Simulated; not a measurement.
# Si2Pt6Na2, PBE: a self-consistent calculation at fixed positions

Program: an electronic-structure code (development build), plane waves with its own PAW datasets. The cell is a known structure type with other elements put in, at an estimated volume. It was generated, and needn't be a real material.

## Input

Lengths are in Å, energies in eV and positions fractional. Keys for the starting density, mixing and convergence are left out.

```yaml
crystal:
  lattice:
    - [2.907127, 5.035289, 0.0]
    - [-2.907127, 5.035289, 0.0]
    - [0.0, 0.0, 5.769183]
  atoms:
    - { symbol: Si, position: [0.3333, 0.3334, 0.5] }
    - { symbol: Si, position: [0.6666, 0.6667, 0.5] }
    - { symbol: Pt, position: [0.5, 0.5, 0.2422] }
    - { symbol: Pt, position: [0.5, 0.0, 0.2422] }
    - { symbol: Pt, position: [0.0, 0.5, 0.2422] }
    - { symbol: Pt, position: [0.0, 0.5, 0.7578] }
    - { symbol: Pt, position: [0.5, 0.0, 0.7578] }
    - { symbol: Pt, position: [0.5, 0.5, 0.7578] }
    - { symbol: Na, position: [0.0, 0.0, 0.0] }
    - { symbol: Na, position: [0.0, 0.0, 0.5] }
kpoints:
  mp_grid: { grid: [4, 4, 3], shift: [0.0, 0.0, 0.5] }
magnetization:
  spin_polarized: false
scf:
  occupations: { method: fermi_dirac }
  lower_state_search: "off"
hamiltonian:
  pseudopotentials: { kind: paw }
  xc: pbe
basis:
  ecutwfc: 420
```

## Result

- Free energy: -79387.2292 eV per cell, -7938.7229 eV per atom (its zero depends on the PAW datasets)
- Energy extrapolated to zero smearing: -79387.1951 eV per cell
- Valence electrons: 134
- k-points at the start of the run: 14
- Spin: not polarised

Electrons near each atom are the smooth valence density's integral over a sphere (radii in Å: Si 1.40, Pt 1.40, Na 1.40). The spheres may overlap, only waves up to 11 Å⁻¹ are summed, and the values aren't ionic charges.

| Atom | Electrons |
|---|---|
| Si 1 | 5.24 |
| Si 2 | 5.24 |
| Pt 3 | 17.20 |
| Pt 4 | 17.20 |
| Pt 5 | 17.20 |
| Pt 6 | 17.20 |
| Pt 7 | 17.20 |
| Pt 8 | 17.20 |
| Na 9 | 8.32 |
| Na 10 | 8.30 |

Long-wave Fourier components of the smooth valence density, as its integral over the cell times exp(-iG·r), in electrons:

| h k l | d, Å | Re | Im |
|---|---|---|---|
| 0 0 1 | 5.769 | -1.12 | 0.00 |
| 0 1 0 | 5.035 | -16.6 | 0.00 |
| 1 0 0 | 5.035 | -16.6 | 0.00 |
| 1 1 0 | 5.035 | -16.6 | 0.00 |
| 0 1 1 | 3.794 | 0.62 | 0.00 |
| 0 1 -1 | 3.794 | 0.62 | 0.00 |
| 1 0 1 | 3.794 | 0.62 | 0.00 |
| 1 0 -1 | 3.794 | 0.62 | 0.00 |
| 1 1 1 | 3.794 | 0.62 | 0.00 |
| 1 1 -1 | 3.794 | 0.62 | 0.00 |
| 1 -1 0 | 2.907 | -6.18 | 0.00 |
| 1 2 0 | 2.907 | -6.18 | 0.00 |
| 2 1 0 | 2.907 | -6.18 | 0.00 |
| 0 0 2 | 2.885 | -47.2 | 0.00 |

This state isn't known to be the ground state.
